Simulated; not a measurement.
# S6Ag6B2, a composed functional: a self-consistent calculation at fixed positions

Program: an electronic-structure code (development build), plane waves with its own PAW datasets. The cell is a known structure type with other elements put in, then strained and with its atoms displaced. It was generated, and needn't be a real material.

## Input

Lengths are in Å, energies in eV and positions fractional. Keys for the starting density, mixing and convergence are left out.

```yaml
crystal:
  lattice:
    - [5.073975, 0.029972, 0.008259]
    - [0.053398, 9.165549, -0.011397]
    - [-0.871747, -0.012991, 6.205395]
  atoms:
    - { symbol: S, position: [0.673405, 0.249214, 0.433406] }
    - { symbol: S, position: [0.31797, 0.751361, 0.559576] }
    - { symbol: Ag, position: [0.731843, 0.555126, 0.332922] }
    - { symbol: Ag, position: [0.26657, 0.056188, 0.663909] }
    - { symbol: Ag, position: [0.263636, 0.44385, 0.667057] }
    - { symbol: Ag, position: [0.729233, 0.943899, 0.32562] }
    - { symbol: B, position: [0.394542, 0.252267, 0.258919] }
    - { symbol: B, position: [0.598261, 0.755191, 0.746353] }
    - { symbol: S, position: [0.244276, 0.087785, 0.174498] }
    - { symbol: S, position: [0.752808, 0.587408, 0.82877] }
    - { symbol: S, position: [0.758165, 0.9133, 0.828986] }
    - { symbol: S, position: [0.250062, 0.412319, 0.167729] }
    - { symbol: Ag, position: [0.820776, 0.246198, 0.974013] }
    - { symbol: Ag, position: [0.178161, 0.747678, 0.02439] }
kpoints:
  mp_grid: { grid: [4, 2, 3], shift: [0.0, 0.0, 0.0] }
magnetization:
  spin_polarized: false
scf:
  occupations: { method: cold, width: 0.0474 }
  lower_state_search: "off"
hamiltonian:
  pseudopotentials: { kind: paw }
  xc: { exchange: rpw86, correlation: pbe }
total_charge: -2
basis:
  ecutwfc: 420
```

## Result

- Free energy: -51615.3456 eV per cell, -3686.8104 eV per atom (its zero depends on the PAW datasets)
- Energy extrapolated to zero smearing: -51615.3461 eV per cell
- Valence electrons: 158
- k-points at the start of the run: 14
- Spin: not polarised

Electrons near each atom are the smooth valence density's integral over a sphere (radii in Å: S 1.32, Ag 1.40, B 1.15). The spheres may overlap, only waves up to 11 Å⁻¹ are summed, and the values aren't ionic charges.

| Atom | Electrons |
|---|---|
| S 1 | 5.67 |
| S 2 | 5.61 |
| Ag 3 | 17.87 |
| Ag 4 | 17.88 |
| Ag 5 | 17.87 |
| Ag 6 | 17.87 |
| B 7 | 3.97 |
| B 8 | 3.82 |
| S 9 | 5.59 |
| S 10 | 5.56 |
| S 11 | 5.62 |
| S 12 | 5.64 |
| Ag 13 | 17.88 |
| Ag 14 | 17.89 |

Long-wave Fourier components of the smooth valence density, as its integral over the cell times exp(-iG·r), in electrons:

| h k l | d, Å | Re | Im |
|---|---|---|---|
| 0 1 0 | 9.165 | 0.26 | -0.16 |
| 0 0 1 | 6.207 | 0.16 | -0.58 |
| 0 1 -1 | 5.145 | -7.89 | 0.71 |
| 0 1 1 | 5.133 | 8.55 | 0.07 |
| 1 0 0 | 5.026 | -0.07 | -0.25 |
| 0 2 0 | 4.582 | 11.7 | -0.87 |
| 1 1 0 | 4.428 | 2.79 | 0.58 |
| 1 -1 0 | 4.386 | -3.30 | 0.51 |
| 1 0 -1 | 4.198 | -14.9 | 0.08 |
| 1 1 -1 | 3.833 | 22.4 | 1.31 |
| 1 -1 -1 | 3.801 | -21.7 | 1.58 |
| 0 2 -1 | 3.691 | -40.3 | -0.13 |
| 0 2 1 | 3.682 | -40.0 | -0.94 |
| 1 0 1 | 3.667 | 51.9 | 2.02 |

This state isn't known to be the ground state.
